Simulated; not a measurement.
# Ag4Te8Ga4, r2SCAN: a self-consistent calculation at fixed positions

Program: an electronic-structure code (development build), plane waves with its own PAW datasets. The cell is a slab in vacuum. It was generated, and needn't be a real material.

## Input

Lengths are in Å, energies in eV and positions fractional. Keys for the starting density, mixing and convergence are left out.

```yaml
crystal:
  lattice:
    - [6.661702, 0.0, 0.0]
    - [-0.139009, -6.294088, 0.0]
    - [0.0, 0.0, 24.179341]
  atoms:
    - { symbol: Ag, position: [0.187142, 0.812638, 0.091156] }
    - { symbol: Ag, position: [0.736454, 0.329687, 0.333818] }
    - { symbol: Ag, position: [0.684195, 0.848961, 0.216035] }
    - { symbol: Ag, position: [0.19939, 0.31805, 0.449764] }
    - { symbol: Te, position: [0.425989, 0.064339, 0.024026] }
    - { symbol: Te, position: [0.960548, 0.511493, 0.269809] }
    - { symbol: Te, position: [0.46813, 0.539927, 0.146071] }
    - { symbol: Te, position: [0.994672, 0.025815, 0.386982] }
    - { symbol: Te, position: [0.944274, 0.554217, 0.034547] }
    - { symbol: Te, position: [0.447135, 0.039246, 0.275293] }
    - { symbol: Te, position: [0.981201, 0.06657, 0.152338] }
    - { symbol: Te, position: [0.479951, 0.557038, 0.396541] }
    - { symbol: Ga, position: [0.67243, 0.313405, 0.088271] }
    - { symbol: Ga, position: [0.184019, 0.815386, 0.332405] }
    - { symbol: Ga, position: [0.231255, 0.297474, 0.218352] }
    - { symbol: Ga, position: [0.729974, 0.809516, 0.456431] }
kpoints:
  mp_grid: { grid: [3, 3, 1], shift: [0.5, 0.0, 0.0] }
magnetization:
  spin_polarized: false
scf:
  occupations: { method: fermi_dirac }
  lower_state_search: "off"
hamiltonian:
  pseudopotentials: { kind: paw }
  xc: r2scan
basis:
  ecutwfc: 500
```

## Result

- Free energy: -101533.8519 eV per cell, -6345.8657 eV per atom (its zero depends on the PAW datasets)
- Energy extrapolated to zero smearing: -101533.7237 eV per cell
- Valence electrons: 256
- k-points at the start of the run: 5
- Spin: not polarised

Electrons near each atom are the smooth valence density's integral over a sphere (radii in Å: Ag 1.40, Te 1.40, Ga 1.40). The spheres may overlap, only waves up to 11 Å⁻¹ are summed, and the values aren't ionic charges.

| Atom | Electrons |
|---|---|
| Ag 1 | 18.12 |
| Ag 2 | 18.19 |
| Ag 3 | 18.09 |
| Ag 4 | 17.95 |
| Te 5 | 13.98 |
| Te 6 | 14.22 |
| Te 7 | 14.16 |
| Te 8 | 14.32 |
| Te 9 | 14.02 |
| Te 10 | 14.28 |
| Te 11 | 14.13 |
| Te 12 | 14.16 |
| Ga 13 | 11.95 |
| Ga 14 | 12.11 |
| Ga 15 | 11.96 |
| Ga 16 | 11.71 |

Long-wave Fourier components of the smooth valence density, as its integral over the cell times exp(-iG·r), in electrons:

| h k l | d, Å | Re | Im |
|---|---|---|---|
| 0 0 1 | 24.179 | 8.04 | -167 |
| 0 0 2 | 12.090 | -8.73 | 2.02 |
| 0 0 3 | 8.060 | 12.6 | -52.8 |
| 1 0 0 | 6.660 | 4.00 | -4.66 |
| 1 0 1 | 6.421 | -2.76 | -5.39 |
| 1 0 -1 | 6.421 | -6.24 | -1.48 |
| 0 1 0 | 6.294 | 1.44 | -3.87 |
| 0 1 1 | 6.091 | 3.44 | 4.67 |
| 0 1 -1 | 6.091 | 8.54 | 10.3 |
| 0 0 4 | 6.045 | -6.84 | -5.39 |
| 1 0 2 | 5.833 | -1.01 | -7.99 |
| 1 0 -2 | 5.833 | 7.54 | -16.6 |
| 0 1 2 | 5.583 | 3.45 | -3.94 |
| 0 1 -2 | 5.583 | -16.7 | 6.50 |

This state isn't known to be the ground state.
